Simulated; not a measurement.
# W4B4, a composed functional: a self-consistent calculation at fixed positions

Program: an electronic-structure code (development build), plane waves with its own PAW datasets. The cell is a known structure type with other elements put in, at an estimated volume. It was generated, and needn't be a real material.

## Input

Lengths are in Å, energies in eV and positions fractional. Keys for the starting density, mixing and convergence are left out.

```yaml
crystal:
  lattice:
    - [0.0, 3.16342808, 0.0]
    - [3.16342808, 0.0, 0.0]
    - [1.58171455, 1.58171455, -8.64466599]
  atoms:
    - { symbol: W, position: [0.197, 0.197, 0.606] }
    - { symbol: W, position: [0.947, 0.447, 0.106] }
    - { symbol: W, position: [0.553, 0.053, 0.894] }
    - { symbol: W, position: [0.803, 0.803, 0.394] }
    - { symbol: B, position: [0.352, 0.352, 0.296] }
    - { symbol: B, position: [0.102, 0.602, 0.796] }
    - { symbol: B, position: [0.398, 0.898, 0.204] }
    - { symbol: B, position: [0.648, 0.648, 0.704] }
kpoints:
  mp_grid: { grid: [6, 6, 2], shift: [0.5, 0.5, 0.0] }
magnetization:
  spin_polarized: false
scf:
  occupations: { method: fermi_dirac, width: 0.0524 }
  lower_state_search: "off"
hamiltonian:
  pseudopotentials: { kind: paw }
  xc:
    exchange: { pbe: { weight: 1.0, kappa: 1.106, mu: 0.1287 } }
    correlation: pbe
basis:
  ecutwfc: 420
```

## Result

- Free energy: -41623.9126 eV per cell, -5202.9891 eV per atom (its zero depends on the PAW datasets)
- Energy extrapolated to zero smearing: -41623.8987 eV per cell
- Valence electrons: 68
- k-points at the start of the run: 24
- Spin: not polarised

Electrons near each atom are the smooth valence density's integral over a sphere (radii in Å: W 1.40, B 1.15). The spheres may overlap, only waves up to 11 Å⁻¹ are summed, and the values aren't ionic charges.

| Atom | Electrons |
|---|---|
| W 1 | 12.72 |
| W 2 | 12.72 |
| W 3 | 12.72 |
| W 4 | 12.72 |
| B 5 | 3.40 |
| B 6 | 3.40 |
| B 7 | 3.40 |
| B 8 | 3.40 |

Long-wave Fourier components of the smooth valence density, as its integral over the cell times exp(-iG·r), in electrons:

| h k l | d, Å | Re | Im |
|---|---|---|---|
| 0 0 2 | 4.322 | 2.64 | 0.00 |
| 0 1 0 | 3.112 | 3.26 | -3.26 |
| 0 1 1 | 3.112 | 3.26 | 3.26 |
| 1 0 0 | 3.112 | 3.26 | 3.26 |
| 1 0 1 | 3.112 | 3.26 | -3.26 |
| 0 1 -1 | 2.773 | -8.92 | -8.92 |
| 1 0 -1 | 2.773 | -8.92 | 8.92 |
| 0 1 2 | 2.773 | -8.92 | 8.92 |
| 1 0 2 | 2.773 | -8.92 | -8.92 |
| 0 1 3 | 2.334 | 10.4 | 10.4 |
| 0 1 -2 | 2.334 | 10.4 | -10.4 |
| 1 0 3 | 2.334 | 10.4 | -10.4 |
| 1 0 -2 | 2.334 | 10.4 | 10.4 |
| 1 1 0 | 2.166 | -14.9 | 0.00 |

This state isn't known to be the ground state.
